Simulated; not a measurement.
# Cu2Ir4S8, PBE: a self-consistent calculation at fixed positions

Program: an electronic-structure code (development build), plane waves with its own PAW datasets. The cell is a slab in vacuum. It was generated, and needn't be a real material.

## Input

Lengths are in Å, energies in eV and positions fractional. Keys for the starting density, mixing and convergence are left out.

```yaml
crystal:
  lattice:
    - [7.012009, 0.0, 0.0]
    - [0.301883, -6.692634, 0.0]
    - [0.0, 0.0, 21.59634632]
  atoms:
    - { symbol: Cu, position: [0.943906, 0.050483, 0.41102643] }
    - { symbol: Cu, position: [0.452967, 0.051827, 0.53302958] }
    - { symbol: Ir, position: [0.934308, 0.299012, 0.58678614] }
    - { symbol: Ir, position: [0.692602, 0.569174, 0.46513483] }
    - { symbol: Ir, position: [0.922735, 0.801678, 0.57890461] }
    - { symbol: Ir, position: [0.197937, 0.582949, 0.46653602] }
    - { symbol: S, position: [0.427859, 0.807934, 0.45658783] }
    - { symbol: S, position: [0.703031, 0.557184, 0.57742887] }
    - { symbol: S, position: [0.445845, 0.315405, 0.46025655] }
    - { symbol: S, position: [0.187816, 0.567793, 0.57505597] }
    - { symbol: S, position: [0.955941, 0.299384, 0.47923667] }
    - { symbol: S, position: [0.704537, 0.043057, 0.58897357] }
    - { symbol: S, position: [0.951513, 0.792307, 0.4699595] }
    - { symbol: S, position: [0.202203, 0.053224, 0.58786383] }
kpoints:
  mp_grid: { grid: [3, 3, 1], shift: [0.0, 0.0, 0.0] }
magnetization:
  spin_polarized: false
scf:
  occupations: { method: fermi_dirac }
hamiltonian:
  pseudopotentials: { kind: paw }
  xc: pbe
basis:
  ecutwfc: 420
efield:
  axis: 3
  dipole_correction: true
```

## Result

- Free energy: -68205.7202 eV per cell, -4871.8372 eV per atom (its zero depends on the PAW datasets)
- Energy extrapolated to zero smearing: -68205.5262 eV per cell
- Valence electrons: 154
- k-points at the start of the run: 5
- Spin: not polarised

Electrons near each atom are the smooth valence density's integral over a sphere (radii in Å: Cu 1.40, Ir 1.40, S 1.32). The spheres may overlap, only waves up to 11 Å⁻¹ are summed, and the values aren't ionic charges.

| Atom | Electrons |
|---|---|
| Cu 1 | 18.46 |
| Cu 2 | 18.96 |
| Ir 3 | 15.97 |
| Ir 4 | 15.89 |
| Ir 5 | 16.18 |
| Ir 6 | 16.19 |
| S 7 | 5.44 |
| S 8 | 5.45 |
| S 9 | 5.28 |
| S 10 | 5.33 |
| S 11 | 5.42 |
| S 12 | 5.63 |
| S 13 | 5.78 |
| S 14 | 5.35 |

Long-wave Fourier components of the smooth valence density, as its integral over the cell times exp(-iG·r), in electrons:

| h k l | d, Å | Re | Im |
|---|---|---|---|
| 0 0 1 | 21.596 | -140 | 10.2 |
| 0 0 2 | 10.798 | 103 | -15.4 |
| 0 0 3 | 7.199 | -54.4 | 13.2 |
| 1 0 0 | 7.005 | 27.2 | 13.0 |
| 0 1 0 | 6.693 | 7.17 | 3.51 |
| 1 0 1 | 6.663 | -24.1 | -7.95 |
| 1 0 -1 | 6.663 | -18.6 | -12.8 |
| 0 1 1 | 6.393 | -2.61 | -3.36 |
| 0 1 -1 | 6.393 | -6.68 | -5.30 |
| 1 0 2 | 5.877 | 10.5 | 0.12 |
| 1 0 -2 | 5.877 | 1.67 | 6.88 |
| 0 1 2 | 5.689 | -5.82 | 2.88 |
| 0 1 -2 | 5.689 | 2.05 | 9.77 |
| 0 0 4 | 5.399 | 9.10 | -4.75 |

This state isn't known to be the ground state.
